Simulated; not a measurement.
# VO3, PBE: a self-consistent calculation at fixed positions

Program: an electronic-structure code (development build), plane waves with its own PAW datasets. The cell is a known structure type with other elements put in, then strained and with its atoms displaced. It was generated, and needn't be a real material.

## Input

Lengths are in Å, energies in eV and positions fractional. Keys for the starting density, mixing and convergence are left out.

```yaml
crystal:
  lattice:
    - [3.308671, -0.01118, -0.025987]
    - [-0.01118, 3.277247, 0.007512]
    - [-0.025987, 0.007512, 3.295445]
  atoms:
    - { symbol: V, position: [0.998868, 0.00129, 0.996236] }
    - { symbol: O, position: [0.976068, 0.534787, 0.546925] }
    - { symbol: O, position: [0.589537, 0.95917, 0.564801] }
    - { symbol: O, position: [0.367987, 0.415023, 0.06493] }
kpoints:
  mp_grid: { grid: [5, 6, 6], shift: [0.0, 0.0, 0.5] }
magnetization:
  spin_polarized: false
scf:
  occupations: { method: fermi_dirac }
  lower_state_search: "off"
hamiltonian:
  pseudopotentials: { kind: paw }
  xc: pbe
basis:
  ecutwfc: 420
```

## Result

- Free energy: -4609.2726 eV per cell, -1152.3182 eV per atom (its zero depends on the PAW datasets)
- Energy extrapolated to zero smearing: -4609.2298 eV per cell
- Valence electrons: 31
- k-points at the start of the run: 90
- Spin: not polarised

Electrons near each atom are the smooth valence density's integral over a sphere (radii in Å: V 1.40, O 0.95). The spheres may overlap, only waves up to 11 Å⁻¹ are summed, and the values aren't ionic charges.

| Atom | Electrons |
|---|---|
| V 1 | 12.49 |
| O 2 | 5.45 |
| O 3 | 5.49 |
| O 4 | 5.55 |

Long-wave Fourier components of the smooth valence density, as its integral over the cell times exp(-iG·r), in electrons:

| h k l | d, Å | Re | Im |
|---|---|---|---|
| 1 0 0 | 3.308 | 6.19 | -0.23 |
| 0 0 1 | 3.295 | 4.30 | 1.59 |
| 0 1 0 | 3.277 | 4.63 | -0.30 |
| 1 0 -1 | 2.353 | 5.89 | -5.68 |
| 1 -1 0 | 2.336 | 4.32 | 2.48 |
| 0 1 1 | 2.329 | 2.67 | -1.55 |
| 1 1 0 | 2.320 | 0.52 | 4.81 |
| 0 1 -1 | 2.318 | 5.28 | -5.05 |
| 1 0 1 | 2.317 | 1.90 | -3.67 |
| 1 -1 -1 | 1.919 | 12.4 | 2.40 |
| 1 1 -1 | 1.904 | 10.1 | 3.43 |
| 1 -1 1 | 1.893 | 11.7 | -2.50 |
| 1 1 1 | 1.890 | 11.4 | -0.34 |
| 2 0 0 | 1.654 | 7.24 | 0.91 |

This state isn't known to be the ground state.
